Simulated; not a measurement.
# Ta3Sb6, a composed functional: a self-consistent calculation at fixed positions

Program: an electronic-structure code (development build), plane waves with its own PAW datasets. The cell is a known structure type with other elements put in, then strained and with its atoms displaced. It was generated, and needn't be a real material.

## Input

Lengths are in Å, energies in eV and positions fractional. Keys for the starting density, mixing and convergence are left out.

```yaml
crystal:
  lattice:
    - [2.760479, 4.804324, -0.032421]
    - [-2.863484, 4.863795, 0.002658]
    - [-0.054125, -0.026514, 8.680132]
  atoms:
    - { symbol: Ta, position: [0.489041, 0.510714, 0.518878] }
    - { symbol: Ta, position: [0.485102, 0.00017, 0.836345] }
    - { symbol: Ta, position: [0.921476, 0.513198, 0.146455] }
    - { symbol: Sb, position: [0.230877, 0.117963, 0.524082] }
    - { symbol: Sb, position: [0.860054, 0.333478, 0.824208] }
    - { symbol: Sb, position: [0.665762, 0.126578, 0.187951] }
    - { symbol: Sb, position: [0.865606, 0.785246, 0.501786] }
    - { symbol: Sb, position: [0.063863, 0.757807, 0.84624] }
    - { symbol: Sb, position: [0.390654, 0.812031, 0.145291] }
kpoints:
  mp_grid: { grid: [4, 4, 2], shift: [0.5, 0.0, 0.5] }
magnetization:
  spin_polarized: false
scf:
  occupations: { method: fermi_dirac, width: 0.1171 }
  lower_state_search: "off"
hamiltonian:
  pseudopotentials: { kind: paw }
  xc:
    exchange: { pbe: { weight: 1.0, kappa: 1.116, mu: 0.228 } }
    correlation: pbe
basis:
  ecutwfc: 420
```

## Result

- Free energy: -68831.5905 eV per cell, -7647.9545 eV per atom (its zero depends on the PAW datasets)
- Energy extrapolated to zero smearing: -68831.4096 eV per cell
- Valence electrons: 129
- k-points at the start of the run: 16
- Spin: not polarised

Electrons near each atom are the smooth valence density's integral over a sphere (radii in Å: Ta 1.40, Sb 1.40). The spheres may overlap, only waves up to 11 Å⁻¹ are summed, and the values aren't ionic charges.

| Atom | Electrons |
|---|---|
| Ta 1 | 10.76 |
| Ta 2 | 10.89 |
| Ta 3 | 10.93 |
| Sb 4 | 13.07 |
| Sb 5 | 13.09 |
| Sb 6 | 13.02 |
| Sb 7 | 13.03 |
| Sb 8 | 13.12 |
| Sb 9 | 13.20 |

Long-wave Fourier components of the smooth valence density, as its integral over the cell times exp(-iG·r), in electrons:

| h k l | d, Å | Re | Im |
|---|---|---|---|
| 0 0 1 | 8.680 | 1.83 | 4.35 |
| 0 1 0 | 4.906 | 9.27 | 9.21 |
| 1 1 0 | 4.833 | -6.79 | -5.16 |
| 1 0 0 | 4.816 | 1.82 | 7.33 |
| 0 0 2 | 4.340 | 2.66 | -5.76 |
| 0 1 1 | 4.285 | 2.64 | 1.54 |
| 0 1 -1 | 4.257 | -1.08 | 1.94 |
| 1 0 -1 | 4.236 | -3.15 | -6.08 |
| 1 1 -1 | 4.234 | 0.49 | -5.13 |
| 1 1 1 | 4.211 | 3.92 | -3.09 |
| 1 0 1 | 4.186 | 6.76 | 18.3 |
| 0 1 2 | 3.263 | -2.11 | 8.71 |
| 1 0 -2 | 3.247 | 2.08 | -22.6 |
| 1 1 -2 | 3.239 | 2.69 | -2.74 |

This state isn't known to be the ground state.
